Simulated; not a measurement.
# CoLaSe3, HSE06: a self-consistent calculation at fixed positions

Program: an electronic-structure code (development build), plane waves with its own PAW datasets. The cell is a known structure type with other elements put in, then strained and with its atoms displaced. It was generated, and needn't be a real material.

## Input

Lengths are in Å, energies in eV and positions fractional. Keys for the starting density, mixing and convergence are left out.

```yaml
crystal:
  lattice:
    - [4.656706, -0.000522, 0.001286]
    - [-0.000522, 4.656307, -0.010743]
    - [0.001286, -0.010743, 4.702375]
  atoms:
    - { symbol: Co, position: [0.555517, 0.550386, 0.496276], spin: 3.0 }
    - { symbol: La, position: [0.964812, 0.019376, 0.989882] }
    - { symbol: Se, position: [0.495881, 0.503603, 0.965116] }
    - { symbol: Se, position: [0.980016, 0.506349, 0.50286] }
    - { symbol: Se, position: [0.502441, 0.98306, 0.498979] }
kpoints:
  mp_grid: { grid: [4, 4, 4], shift: [0, 0, 0] }
magnetization:
  spin_polarized: true
scf:
  occupations: { method: fermi_dirac, width: 0.0477 }
hamiltonian:
  pseudopotentials: { kind: paw }
  xc: hse06
basis:
  ecutwfc: 420
```

## Result

- Free energy: -27793.6533 eV per cell, -5558.7307 eV per atom (its zero depends on the PAW datasets)
- Energy extrapolated to zero smearing: -27793.6492 eV per cell
- Valence electrons: 76
- k-points at the start of the run: 36
- Spin: collinear
- Total spin moment of the cell: about 0.1 μB

Electrons near each atom are the smooth valence density's integral over a sphere (radii in Å: Co 1.39, La 1.40, Se 1.40). The spheres may overlap, only waves up to 11 Å⁻¹ are summed, and the values aren't ionic charges. The spin moments are the program's own, from other spheres that don't overlap.

| Atom | Electrons | Spin moment, μB |
|---|---|---|
| Co 1 | 17.77 | 0.65 |
| La 2 | 8.02 | 0.00 |
| Se 3 | 15.22 | -0.10 |
| Se 4 | 15.49 | -0.09 |
| Se 5 | 15.43 | -0.09 |

Long-wave Fourier components of the smooth valence density, as its integral over the cell times exp(-iG·r), in electrons:

| h k l | d, Å | Re | Im |
|---|---|---|---|
| 0 0 1 | 4.702 | -21.8 | 3.20 |
| 1 0 0 | 4.657 | -20.9 | 8.14 |
| 0 1 0 | 4.656 | -20.9 | 6.05 |
| 0 1 -1 | 3.316 | 5.70 | -3.94 |
| 1 0 1 | 3.310 | 5.65 | -7.13 |
| 1 0 -1 | 3.308 | 5.50 | -3.79 |
| 0 1 1 | 3.301 | 5.81 | -8.38 |
| 1 -1 0 | 3.293 | 6.04 | 1.19 |
| 1 1 0 | 3.292 | 3.31 | -9.75 |
| 1 -1 1 | 2.702 | 20.9 | 4.43 |
| 1 1 -1 | 2.701 | 24.1 | 7.53 |
| 1 1 1 | 2.693 | 23.7 | 11.7 |
| 1 -1 -1 | 2.693 | 21.1 | 0.36 |
| 0 0 2 | 2.351 | 39.5 | 4.39 |

This state isn't known to be the ground state.
